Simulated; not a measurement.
# V2Cl6Rb2, PBEsol +U: a self-consistent calculation at fixed positions

Program: an electronic-structure code (development build), plane waves with its own PAW datasets. The cell is a known structure type with other elements put in, at an estimated volume. It was generated, and needn't be a real material.

## Input

Lengths are in Å, energies in eV and positions fractional. Keys for the starting density, mixing and convergence are left out.

```yaml
crystal:
  lattice:
    - [4.96773589, 0.0, 0.0]
    - [0.0, 4.96773589, 0.0]
    - [0.0, 0.0, 9.93547178]
  atoms:
    - { symbol: V, position: [0.0, 0.0, 0.0], spin: 3.0 }
    - { symbol: V, position: [0.0, 0.0, 0.5], spin: -3.0 }
    - { symbol: Cl, position: [0.5, 0.0, 0.0] }
    - { symbol: Cl, position: [0.5, 0.0, 0.5] }
    - { symbol: Cl, position: [0.0, 0.5, 0.0] }
    - { symbol: Cl, position: [0.0, 0.5, 0.5] }
    - { symbol: Cl, position: [0.0, 0.0, 0.25] }
    - { symbol: Cl, position: [0.0, 0.0, 0.75] }
    - { symbol: Rb, position: [0.5, 0.5, 0.25] }
    - { symbol: Rb, position: [0.5, 0.5, 0.75] }
kpoints:
  mp_grid: { grid: [4, 4, 2], shift: [0.0, 0.0, 0.5] }
magnetization:
  spin_polarized: true
scf:
  occupations: { method: fermi_dirac }
hamiltonian:
  pseudopotentials: { kind: paw }
  xc: pbesol
  hubbard:
    projectors: all-electron-ortho-atomic
    sites: [{ species: V, l: d, u_eff: 2.51 }]
basis:
  ecutwfc: 420
```

## Result

- Free energy: -18581.9597 eV per cell, -1858.1960 eV per atom (its zero depends on the PAW datasets)
- Energy extrapolated to zero smearing: -18581.9597 eV per cell
- Valence electrons: 86
- k-points at the start of the run: 6
- Spin: collinear
- Total spin moment of the cell: about 0.0 μB

Electrons near each atom are the smooth valence density's integral over a sphere (radii in Å: V 1.40, Cl 1.28, Rb 1.40). The spheres may overlap, only waves up to 11 Å⁻¹ are summed, and the values aren't ionic charges. The spin moments are the program's own, from other spheres that don't overlap.

| Atom | Electrons | Spin moment, μB |
|---|---|---|
| V 1 | 11.93 | 2.46 |
| V 2 | 11.93 | -2.46 |
| Cl 3 | 6.26 | 0.01 |
| Cl 4 | 6.26 | -0.01 |
| Cl 5 | 6.26 | 0.01 |
| Cl 6 | 6.26 | -0.01 |
| Cl 7 | 6.26 | 0.00 |
| Cl 8 | 6.26 | 0.00 |
| Rb 9 | 7.44 | 0.00 |
| Rb 10 | 7.44 | 0.00 |

Long-wave Fourier components of the smooth valence density, as its integral over the cell times exp(-iG·r), in electrons:

| h k l | d, Å | Re | Im |
|---|---|---|---|
| 0 0 2 | 4.968 | 19.4 | 0.00 |
| 0 1 0 | 4.968 | 19.4 | 0.00 |
| 1 0 0 | 4.968 | 19.4 | 0.00 |
| 0 1 2 | 3.513 | 19.6 | 0.00 |
| 0 1 -2 | 3.513 | 19.6 | 0.00 |
| 1 0 2 | 3.513 | 19.6 | 0.00 |
| 1 0 -2 | 3.513 | 19.6 | 0.00 |
| 1 1 0 | 3.513 | 19.6 | 0.00 |
| 1 -1 0 | 3.513 | 19.6 | 0.00 |
| 1 1 2 | 2.868 | -11.4 | 0.00 |
| 1 1 -2 | 2.868 | -11.4 | 0.00 |
| 1 -1 2 | 2.868 | -11.4 | 0.00 |
| 1 -1 -2 | 2.868 | -11.4 | 0.00 |
| 0 0 4 | 2.484 | 35.7 | 0.00 |

This state isn't known to be the ground state.
